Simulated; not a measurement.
# S4Na2Cr2, r2SCAN: a self-consistent calculation at fixed positions

Program: an electronic-structure code (development build), plane waves with its own PAW datasets. The cell matches entry 1539842 of the Crystallography Open Database, at 0.989 times its volume per atom.

## Input

Lengths are in Å, energies in eV and positions fractional. Keys for the starting density, mixing and convergence are left out.

```yaml
crystal:
  lattice:
    - [3.49645422, 2.01867934, 12.99631037]
    - [-1.74822711, 1.00933967, 6.49815519]
    - [0.0, -2.01867934, 6.49815519]
  atoms:
    - { symbol: S, position: [0.132, 0.264, 0.264] }
    - { symbol: S, position: [0.632, 0.264, 0.264] }
    - { symbol: S, position: [0.368, 0.736, 0.736] }
    - { symbol: S, position: [0.868, 0.736, 0.736] }
    - { symbol: Na, position: [0.25, 0.5, 0.5] }
    - { symbol: Na, position: [0.75, 0.5, 0.5] }
    - { symbol: Cr, position: [0.0, 0.0, 0.0] }
    - { symbol: Cr, position: [0.5, 0.0, 0.0] }
kpoints:
  mp_grid: { grid: [3, 6, 6], shift: [0.0, 0.0, 0.0] }
magnetization:
  spin_polarized: true
scf:
  occupations: { method: gaussian, width: 0.159 }
hamiltonian:
  pseudopotentials: { kind: paw }
  xc: r2scan
basis:
  ecutwfc: 500
```

## Result

- Free energy: -13375.9563 eV per cell, -1671.9945 eV per atom (its zero depends on the PAW datasets)
- Energy extrapolated to zero smearing: -13375.9563 eV per cell
- Valence electrons: 70
- k-points at the start of the run: 34
- Spin: collinear
- Total spin moment of the cell: about 6.0 μB

Electrons near each atom are the smooth valence density's integral over a sphere (radii in Å: S 1.32, Na 1.40, Cr 1.40). The spheres may overlap, only waves up to 11 Å⁻¹ are summed, and the values aren't ionic charges. The spin moments are the program's own, from other spheres that don't overlap.

| Atom | Electrons | Spin moment, μB |
|---|---|---|
| S 1 | 5.49 | -0.05 |
| S 2 | 5.49 | -0.05 |
| S 3 | 5.49 | -0.05 |
| S 4 | 5.49 | -0.05 |
| Na 5 | 8.36 | 0.00 |
| Na 6 | 8.36 | 0.00 |
| Cr 7 | 13.32 | 2.80 |
| Cr 8 | 13.32 | 2.80 |

Long-wave Fourier components of the smooth valence density, as its integral over the cell times exp(-iG·r), in electrons:

| h k l | d, Å | Re | Im |
|---|---|---|---|
| 2 1 1 | 6.498 | 14.1 | 0.00 |
| 4 2 2 | 3.249 | 22.8 | 0.00 |
| 0 1 0 | 2.992 | 4.39 | 0.00 |
| 0 0 1 | 2.992 | 4.39 | 0.00 |
| 2 0 0 | 2.992 | 4.39 | 0.00 |
| 2 0 1 | 2.892 | 21.4 | 0.00 |
| 2 1 0 | 2.892 | 21.4 | 0.00 |
| 0 1 1 | 2.892 | 21.4 | 0.00 |
| 2 2 1 | 2.572 | 36.4 | 0.00 |
| 2 1 2 | 2.572 | 36.4 | 0.00 |
| 4 1 1 | 2.572 | 36.4 | 0.00 |
| 4 1 2 | 2.392 | 1.06 | 0.00 |
| 4 2 1 | 2.392 | 1.06 | 0.00 |
| 2 2 2 | 2.392 | 1.06 | 0.00 |

This state isn't known to be the ground state.
